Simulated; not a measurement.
# FeSnNa2S4, PBE: a self-consistent calculation at fixed positions

Program: an electronic-structure code (development build), plane waves with its own PAW datasets. The cell is a known structure type with other elements put in, then strained and with its atoms displaced. It was generated, and needn't be a real material.

## Input

Lengths are in Å, energies in eV and positions fractional. Keys for the starting density, mixing and convergence are left out.

```yaml
crystal:
  lattice:
    - [4.50866, 4.576213, -0.028694]
    - [4.5057, -4.573298, -0.001645]
    - [4.529358, 0.014885, -4.564101]
  atoms:
    - { symbol: Fe, position: [0.012737, 0.018963, 0.487515] }
    - { symbol: Sn, position: [0.258985, 0.761377, 0.984884] }
    - { symbol: Na, position: [0.780938, 0.170004, 0.023893] }
    - { symbol: Na, position: [0.517714, 0.421147, 0.533212] }
    - { symbol: S, position: [0.615095, 0.837039, 0.996771] }
    - { symbol: S, position: [0.183166, 0.389321, 0.995374] }
    - { symbol: S, position: [0.318543, 0.069886, 0.567559] }
    - { symbol: S, position: [0.910235, 0.642935, 0.46734] }
kpoints:
  mp_grid: { grid: [4, 4, 4], shift: [0.0, 0.5, 0.5] }
magnetization:
  spin_polarized: false
scf:
  occupations: { method: fermi_dirac }
  lower_state_search: "off"
hamiltonian:
  pseudopotentials: { kind: paw }
  xc: pbe
basis:
  ecutwfc: 420
```

## Result

- Free energy: -17088.3608 eV per cell, -2136.0451 eV per atom (its zero depends on the PAW datasets)
- Energy extrapolated to zero smearing: -17088.1787 eV per cell
- Valence electrons: 72
- k-points at the start of the run: 32
- Spin: not polarised

Electrons near each atom are the smooth valence density's integral over a sphere (radii in Å: Fe 1.40, Sn 1.40, Na 1.40, S 1.32). The spheres may overlap, only waves up to 11 Å⁻¹ are summed, and the values aren't ionic charges.

| Atom | Electrons |
|---|---|
| Fe 1 | 15.27 |
| Sn 2 | 12.54 |
| Na 3 | 8.29 |
| Na 4 | 8.48 |
| S 5 | 5.35 |
| S 6 | 5.37 |
| S 7 | 5.51 |
| S 8 | 5.28 |

Long-wave Fourier components of the smooth valence density, as its integral over the cell times exp(-iG·r), in electrons:

| h k l | d, Å | Re | Im |
|---|---|---|---|
| 1 0 1 | 5.272 | -4.91 | -7.64 |
| 0 1 1 | 5.249 | -4.61 | 8.11 |
| 0 1 0 | 5.241 | 11.7 | 1.59 |
| 1 0 0 | 5.223 | 7.46 | -6.66 |
| 1 -1 0 | 4.575 | 4.86 | 0.72 |
| 0 0 1 | 4.549 | -2.50 | 1.49 |
| 1 1 1 | 4.507 | -2.57 | 2.19 |
| 1 -1 1 | 3.235 | -27.4 | 19.4 |
| 1 -1 -1 | 3.216 | -31.3 | 18.7 |
| 1 1 2 | 3.215 | 22.5 | 0.21 |
| 2 0 1 | 3.212 | -33.7 | -3.45 |
| 0 2 1 | 3.210 | -31.1 | 3.67 |
| 1 1 0 | 3.188 | 22.3 | 0.70 |
| 2 -1 1 | 2.760 | -12.3 | -2.39 |

This state isn't known to be the ground state.
